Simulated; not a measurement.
# Ga4Tb2, PBE: a self-consistent calculation at fixed positions

Program: an electronic-structure code (development build), plane waves with its own PAW datasets. The cell matches entry 1523792 of the Crystallography Open Database, at 0.971 times its volume per atom.

## Input

Lengths are in Å, energies in eV and positions fractional. Keys for the starting density, mixing and convergence are left out.

```yaml
crystal:
  lattice:
    - [4.16843027, 0.0, 0.0]
    - [-4.16843027, 7.21993118, 0.0]
    - [0.0, 0.0, 4.05552909]
  atoms:
    - { symbol: Ga, position: [0.3333, 0.33335, 0.5] }
    - { symbol: Ga, position: [0.3333, 0.83335, 0.5] }
    - { symbol: Ga, position: [0.6666, 0.16665, 0.5] }
    - { symbol: Ga, position: [0.6666, 0.66665, 0.5] }
    - { symbol: Tb, position: [0.0, 0.0, 0.0] }
    - { symbol: Tb, position: [0.0, 0.5, 0.0] }
kpoints:
  mp_grid: { grid: [5, 3, 5], shift: [0.5, 0.0, 0.5] }
magnetization:
  spin_polarized: true
scf:
  occupations: { method: fermi_dirac }
hamiltonian:
  pseudopotentials: { kind: paw }
  xc: pbe
basis:
  ecutwfc: 420
```

## Result

- Free energy: -35023.3311 eV per cell, -5837.2219 eV per atom (its zero depends on the PAW datasets)
- Energy extrapolated to zero smearing: -35023.1288 eV per cell
- Valence electrons: 90
- k-points at the start of the run: 24
- Spin: collinear
- Total spin moment of the cell: about 11.9 μB

Electrons near each atom are the smooth valence density's integral over a sphere (radii in Å: Ga 1.40, Tb 1.40). The spheres may overlap, only waves up to 11 Å⁻¹ are summed, and the values aren't ionic charges. The spin moments are the program's own, from other spheres that don't overlap.

| Atom | Electrons | Spin moment, μB |
|---|---|---|
| Ga 1 | 12.36 | -0.01 |
| Ga 2 | 12.36 | -0.01 |
| Ga 3 | 12.36 | -0.01 |
| Ga 4 | 12.36 | -0.01 |
| Tb 5 | 16.84 | 5.90 |
| Tb 6 | 16.84 | 5.90 |

Long-wave Fourier components of the smooth valence density, as its integral over the cell times exp(-iG·r), in electrons:

| h k l | d, Å | Re | Im |
|---|---|---|---|
| 0 0 1 | 4.056 | -13.8 | 0.00 |
| 1 0 0 | 3.610 | 6.08 | -0.01 |
| 1 -2 0 | 3.610 | 6.08 | -0.01 |
| 0 2 0 | 3.610 | 6.09 | 0.00 |
| 1 0 1 | 2.696 | 38.1 | 0.01 |
| 1 0 -1 | 2.696 | 38.1 | 0.01 |
| 1 -2 1 | 2.696 | 38.1 | 0.01 |
| 1 -2 -1 | 2.696 | 38.1 | 0.01 |
| 0 2 1 | 2.696 | 38.1 | 0.00 |
| 0 2 -1 | 2.696 | 38.1 | 0.00 |
| 2 -2 0 | 2.084 | 44.5 | 0.02 |
| 1 2 0 | 2.084 | 44.5 | 0.01 |
| 1 -4 0 | 2.084 | 44.5 | 0.01 |
| 0 0 2 | 2.028 | 43.5 | 0.00 |

This state isn't known to be the ground state. An open f shell has many self-consistent states, and a run often ends in a higher one.
